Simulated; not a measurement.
# Ir8Ho4, a composed functional: a self-consistent calculation at fixed positions

Program: an electronic-structure code (development build), plane waves with its own PAW datasets. The cell is a crystal's, with a point defect. It was generated, and needn't be a real material.

## Input

Lengths are in Å, energies in eV and positions fractional. Keys for the starting density, mixing and convergence are left out.

```yaml
crystal:
  lattice:
    - [-3.69516, 7.439502, 3.757597]
    - [3.723643, 0.009907, 3.766267]
    - [3.730671, 3.736067, 0.002879]
  atoms:
    - { symbol: Ir, position: [0.313816, 0.95004, 0.622375] }
    - { symbol: Ir, position: [0.819366, 0.437233, 0.628957] }
    - { symbol: Ir, position: [0.060899, 0.685607, 0.633976] }
    - { symbol: Ir, position: [0.559231, 0.182662, 0.646256] }
    - { symbol: Ir, position: [0.30904, 0.94103, 0.112882] }
    - { symbol: Ho, position: [0.810813, 0.442065, 0.125864] }
    - { symbol: Ir, position: [0.315562, 0.44138, 0.618364] }
    - { symbol: Ir, position: [0.80797, 0.939275, 0.632393] }
    - { symbol: Ir, position: [0.99801, 0.978521, 0.008193] }
    - { symbol: Ho, position: [0.505546, 0.509017, 0.994459] }
    - { symbol: Ho, position: [0.127159, 0.368941, 0.242277] }
    - { symbol: Ho, position: [0.622667, 0.883477, 0.243491] }
kpoints:
  mp_grid: { grid: [2, 4, 4], shift: [0.0, 0.5, 0.0] }
magnetization:
  spin_polarized: false
scf:
  occupations: { method: fermi_dirac }
  lower_state_search: "off"
hamiltonian:
  pseudopotentials: { kind: paw }
  xc: { exchange: { rpw86: 0.25, slater: 0.75 }, correlation: lda }
basis:
  ecutwfc: 420
```

## Result

- Free energy: -138942.3249 eV per cell, -11578.5271 eV per atom (its zero depends on the PAW datasets)
- Energy extrapolated to zero smearing: -138941.0126 eV per cell
- Valence electrons: 220
- k-points at the start of the run: 16
- Spin: not polarised

Electrons near each atom are the smooth valence density's integral over a sphere (radii in Å: Ir 1.40, Ho 1.40). The spheres may overlap, only waves up to 11 Å⁻¹ are summed, and the values aren't ionic charges.

| Atom | Electrons |
|---|---|
| Ir 1 | 16.19 |
| Ir 2 | 16.22 |
| Ir 3 | 16.14 |
| Ir 4 | 16.28 |
| Ir 5 | 16.19 |
| Ho 6 | 19.70 |
| Ir 7 | 16.19 |
| Ir 8 | 16.24 |
| Ir 9 | 15.67 |
| Ho 10 | 19.15 |
| Ho 11 | 19.07 |
| Ho 12 | 19.15 |

Long-wave Fourier components of the smooth valence density, as its integral over the cell times exp(-iG·r), in electrons:

| h k l | d, Å | Re | Im |
|---|---|---|---|
| 1 0 0 | 8.604 | -2.84 | 3.92 |
| 0 1 0 | 4.530 | -5.52 | -0.30 |
| 1 0 1 | 4.503 | -1.36 | 1.18 |
| 0 1 1 | 4.501 | -6.33 | 3.87 |
| 1 1 1 | 4.324 | -10.7 | -6.13 |
| 0 0 1 | 4.320 | -0.53 | 3.36 |
| 1 -1 0 | 4.309 | -9.44 | -7.92 |
| 2 0 0 | 4.302 | -8.95 | 5.96 |
| 1 1 0 | 3.763 | -6.17 | -3.01 |
| 2 0 1 | 3.725 | -4.77 | 1.28 |
| 1 -1 -1 | 3.720 | -5.15 | -3.57 |
| 2 1 1 | 3.438 | -3.08 | -1.12 |
| 1 0 -1 | 3.433 | -4.23 | 5.86 |
| 2 -1 0 | 3.410 | -3.04 | -6.93 |

This state isn't known to be the ground state.
